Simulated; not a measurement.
# Br6C2H2, a composed functional: a self-consistent calculation at fixed positions

Program: an electronic-structure code (development build), plane waves with its own PAW datasets. The cell is strained, with displaced atoms. It was generated, and needn't be a real material.

## Input

Lengths are in Å, energies in eV and positions fractional. Keys for the starting density, mixing and convergence are left out.

```yaml
crystal:
  lattice:
    - [3.086715, 5.346295, -0.000739]
    - [-3.094283, 5.350665, 0.000582]
    - [-0.001522, -0.000105, 7.115543]
  atoms:
    - { symbol: Br, position: [0.688859, 0.94494, 0.992786] }
    - { symbol: Br, position: [0.064894, 0.626489, 0.511044] }
    - { symbol: Br, position: [0.362429, 0.694019, 0.004708] }
    - { symbol: Br, position: [0.305651, 0.063317, 0.515857] }
    - { symbol: Br, position: [0.948807, 0.359599, 0.988923] }
    - { symbol: Br, position: [0.635505, 0.297332, 0.503804] }
    - { symbol: C, position: [0.666175, 0.650179, 0.095838] }
    - { symbol: C, position: [0.318511, 0.334583, 0.583707] }
    - { symbol: H, position: [0.669915, 0.660296, 0.22375] }
    - { symbol: H, position: [0.313778, 0.343006, 0.737672] }
kpoints:
  mp_grid: { grid: [4, 4, 3], shift: [0.0, 0.0, 0.5] }
magnetization:
  spin_polarized: false
scf:
  occupations: { method: fermi_dirac }
  lower_state_search: "off"
hamiltonian:
  pseudopotentials: { kind: paw }
  xc: { exchange: { pbe: 0.31, b88: 0.69 }, correlation: lyp }
basis:
  ecutwfc: 420
```

## Result

- Free energy: -17278.9388 eV per cell, -1727.8939 eV per atom (its zero depends on the PAW datasets)
- Energy extrapolated to zero smearing: -17278.9388 eV per cell
- Valence electrons: 52
- k-points at the start of the run: 26
- Spin: not polarised

Electrons near each atom are the smooth valence density's integral over a sphere (radii in Å: Br 1.40, C 1.06, H 0.66). The spheres may overlap, only waves up to 11 Å⁻¹ are summed, and the values aren't ionic charges.

| Atom | Electrons |
|---|---|
| Br 1 | 6.10 |
| Br 2 | 6.40 |
| Br 3 | 6.24 |
| Br 4 | 6.39 |
| Br 5 | 6.18 |
| Br 6 | 6.19 |
| C 7 | 4.25 |
| C 8 | 4.41 |
| H 9 | 1.14 |
| H 10 | 0.88 |

Long-wave Fourier components of the smooth valence density, as its integral over the cell times exp(-iG·r), in electrons:

| h k l | d, Å | Re | Im |
|---|---|---|---|
| 0 0 1 | 7.115 | -0.02 | 1.42 |
| 0 1 0 | 5.355 | -5.01 | -0.83 |
| 1 0 0 | 5.348 | -4.57 | -0.66 |
| 1 1 0 | 5.348 | -5.16 | 0.09 |
| 0 1 1 | 4.279 | 4.17 | 9.74 |
| 0 1 -1 | 4.278 | -4.09 | 8.96 |
| 1 0 -1 | 4.276 | -4.24 | 8.61 |
| 1 1 -1 | 4.275 | 4.41 | -8.57 |
| 1 1 1 | 4.275 | -3.26 | -10.4 |
| 1 0 1 | 4.275 | 3.94 | 9.88 |
| 0 0 2 | 3.558 | 22.4 | -6.10 |
| 1 -1 0 | 3.091 | -2.47 | 0.58 |
| 1 2 0 | 3.091 | -1.90 | 0.73 |
| 2 1 0 | 3.087 | -2.22 | 0.56 |

This state isn't known to be the ground state.
